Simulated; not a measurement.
# ReSe6Cs2, PBE: a self-consistent calculation at fixed positions

Program: an electronic-structure code (development build), plane waves with its own PAW datasets. The cell is a known structure type with other elements put in, then strained and with its atoms displaced. It was generated, and needn't be a real material.

## Input

Lengths are in Å, energies in eV and positions fractional. Keys for the starting density, mixing and convergence are left out.

```yaml
crystal:
  lattice:
    - [7.307317, -0.022692, 0.035389]
    - [-3.67331, 6.280458, -0.050059]
    - [0.027841, -0.0294, 5.794153]
  atoms:
    - { symbol: Re, position: [0.004834, 0.999472, 0.000169] }
    - { symbol: Se, position: [0.303027, 0.154162, 0.220861] }
    - { symbol: Se, position: [0.83388, 0.154107, 0.221072] }
    - { symbol: Se, position: [0.845968, 0.697062, 0.203007] }
    - { symbol: Se, position: [0.163766, 0.310511, 0.777924] }
    - { symbol: Se, position: [0.153674, 0.844643, 0.781798] }
    - { symbol: Se, position: [0.693425, 0.848459, 0.771957] }
    - { symbol: Cs, position: [0.333806, 0.667093, 0.310028] }
    - { symbol: Cs, position: [0.668815, 0.333416, 0.695069] }
kpoints:
  mp_grid: { grid: [3, 3, 3], shift: [0.0, 0.0, 0.5] }
magnetization:
  spin_polarized: false
scf:
  occupations: { method: fermi_dirac }
  lower_state_search: "off"
hamiltonian:
  pseudopotentials: { kind: paw }
  xc: pbe
basis:
  ecutwfc: 420
```

## Result

- Free energy: -55024.5300 eV per cell, -6113.8367 eV per atom (its zero depends on the PAW datasets)
- Energy extrapolated to zero smearing: -55024.3451 eV per cell
- Valence electrons: 129
- k-points at the start of the run: 14
- Spin: not polarised

Electrons near each atom are the smooth valence density's integral over a sphere (radii in Å: Re 1.40, Se 1.40, Cs 1.40). The spheres may overlap, only waves up to 11 Å⁻¹ are summed, and the values aren't ionic charges.

| Atom | Electrons |
|---|---|
| Re 1 | 14.30 |
| Se 2 | 15.08 |
| Se 3 | 14.95 |
| Se 4 | 15.12 |
| Se 5 | 14.99 |
| Se 6 | 15.08 |
| Se 7 | 14.98 |
| Cs 8 | 6.70 |
| Cs 9 | 6.71 |

Long-wave Fourier components of the smooth valence density, as its integral over the cell times exp(-iG·r), in electrons:

| h k l | d, Å | Re | Im |
|---|---|---|---|
| 1 -1 0 | 6.330 | 28.6 | -0.54 |
| 1 0 0 | 6.296 | 27.6 | -0.30 |
| 0 1 0 | 6.269 | 28.9 | 0.20 |
| 0 0 1 | 5.794 | 24.4 | 0.53 |
| 1 -1 1 | 4.303 | 7.13 | -1.70 |
| 0 1 -1 | 4.277 | 26.0 | 1.71 |
| 1 0 1 | 4.270 | 27.6 | 0.40 |
| 1 0 -1 | 4.257 | 6.60 | 0.22 |
| 1 -1 -1 | 4.245 | 26.2 | -3.20 |
| 0 1 1 | 4.233 | 5.14 | 0.43 |
| 2 -1 0 | 3.654 | -5.05 | -4.18 |
| 1 -2 0 | 3.637 | -4.84 | -0.88 |
| 1 1 0 | 3.618 | -4.87 | 1.92 |
| 2 -2 0 | 3.165 | -23.8 | -1.90 |

This state isn't known to be the ground state.
